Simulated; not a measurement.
# AsAg2, PBE: a self-consistent calculation at fixed positions

Program: an electronic-structure code (development build), plane waves with its own PAW datasets. The cell is a known structure type with other elements put in, at an estimated volume. It was generated, and needn't be a real material.

## Input

Lengths are in Å, energies in eV and positions fractional. Keys for the starting density, mixing and convergence are left out.

```yaml
crystal:
  lattice:
    - [0.0, 3.372183, 3.372183]
    - [3.372183, 0.0, 3.372183]
    - [3.372183, 3.372183, 0.0]
  atoms:
    - { symbol: As, position: [0.0, 0.0, 0.0] }
    - { symbol: Ag, position: [0.25, 0.25, 0.25] }
    - { symbol: Ag, position: [0.75, 0.75, 0.75] }
kpoints:
  mp_grid: { grid: [5, 5, 5], shift: [0.0, 0.0, 0.0] }
magnetization:
  spin_polarized: false
scf:
  occupations: { method: cold, width: 0.101 }
  lower_state_search: "off"
hamiltonian:
  pseudopotentials: { kind: paw }
  xc: pbe
basis:
  ecutwfc: 420
```

## Result

- Free energy: -20036.3943 eV per cell, -6678.7981 eV per atom (its zero depends on the PAW datasets)
- Energy extrapolated to zero smearing: -20036.3939 eV per cell
- Valence electrons: 53
- k-points at the start of the run: 10
- Spin: not polarised

Electrons near each atom are the smooth valence density's integral over a sphere (radii in Å: As 1.40, Ag 1.40). The spheres may overlap, only waves up to 11 Å⁻¹ are summed, and the values aren't ionic charges.

| Atom | Electrons |
|---|---|
| As 1 | 13.77 |
| Ag 2 | 17.86 |
| Ag 3 | 17.86 |

Long-wave Fourier components of the smooth valence density, as its integral over the cell times exp(-iG·r), in electrons:

| h k l | d, Å | Re | Im |
|---|---|---|---|
| 0 0 1 | 3.894 | 11.5 | 0.00 |
| 0 1 0 | 3.894 | 11.5 | 0.00 |
| 1 0 0 | 3.894 | 11.5 | 0.00 |
| 1 1 1 | 3.894 | 11.5 | 0.00 |
| 0 1 1 | 3.372 | -16.5 | 0.00 |
| 1 0 1 | 3.372 | -16.5 | 0.00 |
| 1 1 0 | 3.372 | -16.5 | 0.00 |
| 0 1 -1 | 2.385 | 29.1 | 0.00 |
| 1 0 -1 | 2.385 | 29.1 | 0.00 |
| 1 1 2 | 2.385 | 29.1 | 0.00 |
| 1 -1 0 | 2.385 | 29.1 | 0.00 |
| 1 2 1 | 2.385 | 29.1 | 0.00 |
| 2 1 1 | 2.385 | 29.1 | 0.00 |
| 0 1 2 | 2.034 | 7.21 | 0.00 |

This state isn't known to be the ground state.
